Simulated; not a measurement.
# PrSi2Os2, PBE: a self-consistent calculation at fixed positions

Program: an electronic-structure code (development build), plane waves with its own PAW datasets. The cell is strained, with displaced atoms. It was generated, and needn't be a real material.

## Input

Lengths are in Å, energies in eV and positions fractional. Keys for the starting density, mixing and convergence are left out.

```yaml
crystal:
  lattice:
    - [-0.029399, 4.099259, -0.06382]
    - [4.089065, -0.029399, 0.080462]
    - [1.93426, 2.110735, -4.762899]
  atoms:
    - { symbol: Pr, position: [0.986931, 0.015931, 0.007728], spin: -3.05 }
    - { symbol: Si, position: [0.441518, 0.402759, 0.221454] }
    - { symbol: Si, position: [0.549414, 0.666088, 0.780559] }
    - { symbol: Os, position: [0.722249, 0.263851, 0.548365], spin: 0.22 }
    - { symbol: Os, position: [0.245695, 0.744521, 0.510916], spin: -0.22 }
kpoints:
  mp_grid: { grid: [5, 5, 4], shift: [0.5, 0.0, 0.5] }
magnetization:
  spin_polarized: true
scf:
  occupations: { method: fermi_dirac, width: 0.0144 }
hamiltonian:
  pseudopotentials: { kind: paw }
  xc: pbe
basis:
  ecutwfc: 420
```

## Result

- Free energy: -30977.0211 eV per cell, -6195.4042 eV per atom (its zero depends on the PAW datasets)
- Valence electrons: 53
- Spin: collinear
- Total spin moment of the cell: about -1.6 μB

Electrons near each atom are the smooth valence density's integral over a sphere (radii in Å: Pr 1.40, Si 1.40, Os 1.40). The spheres may overlap, only waves up to 11 Å⁻¹ are summed, and the values aren't ionic charges. The spin moments are the program's own, from other spheres that don't overlap.

| Atom | Electrons | Spin moment, μB |
|---|---|---|
| Pr 1 | 10.62 | -1.73 |
| Si 2 | 4.05 | 0.00 |
| Si 3 | 4.54 | 0.00 |
| Os 4 | 15.16 | 0.10 |
| Os 5 | 15.15 | 0.09 |

Long-wave Fourier components of the smooth valence density, as the integral over the cell of the density times exp(-iG·r), in electrons:

| h k l | d, Å | Re | Im |
|---|---|---|---|
| 0 0 1 | 4.767 | -14.8 | 4.25 |
| 0 1 0 | 3.811 | 3.68 | -0.16 |
| 1 0 1 | 3.808 | 4.69 | 0.29 |
| 1 0 0 | 3.723 | 2.27 | 0.34 |
| 0 1 1 | 3.703 | 8.11 | -1.24 |
| 1 -1 0 | 2.913 | -10.4 | -0.76 |
| 1 1 1 | 2.874 | -10.1 | 1.21 |
| 0 1 -1 | 2.558 | 4.14 | -0.52 |
| 1 0 2 | 2.550 | 7.52 | -0.69 |
| 1 -1 1 | 2.543 | 18.8 | -0.44 |
| 1 0 -1 | 2.474 | 6.76 | 1.33 |
| 1 1 0 | 2.468 | 18.7 | 0.91 |
| 0 1 2 | 2.462 | 0.38 | 0.76 |
| 1 1 2 | 2.455 | 17.1 | -4.50 |

This state isn't known to be the ground state. An open f shell has many self-consistent states, and a run often ends in a higher one.
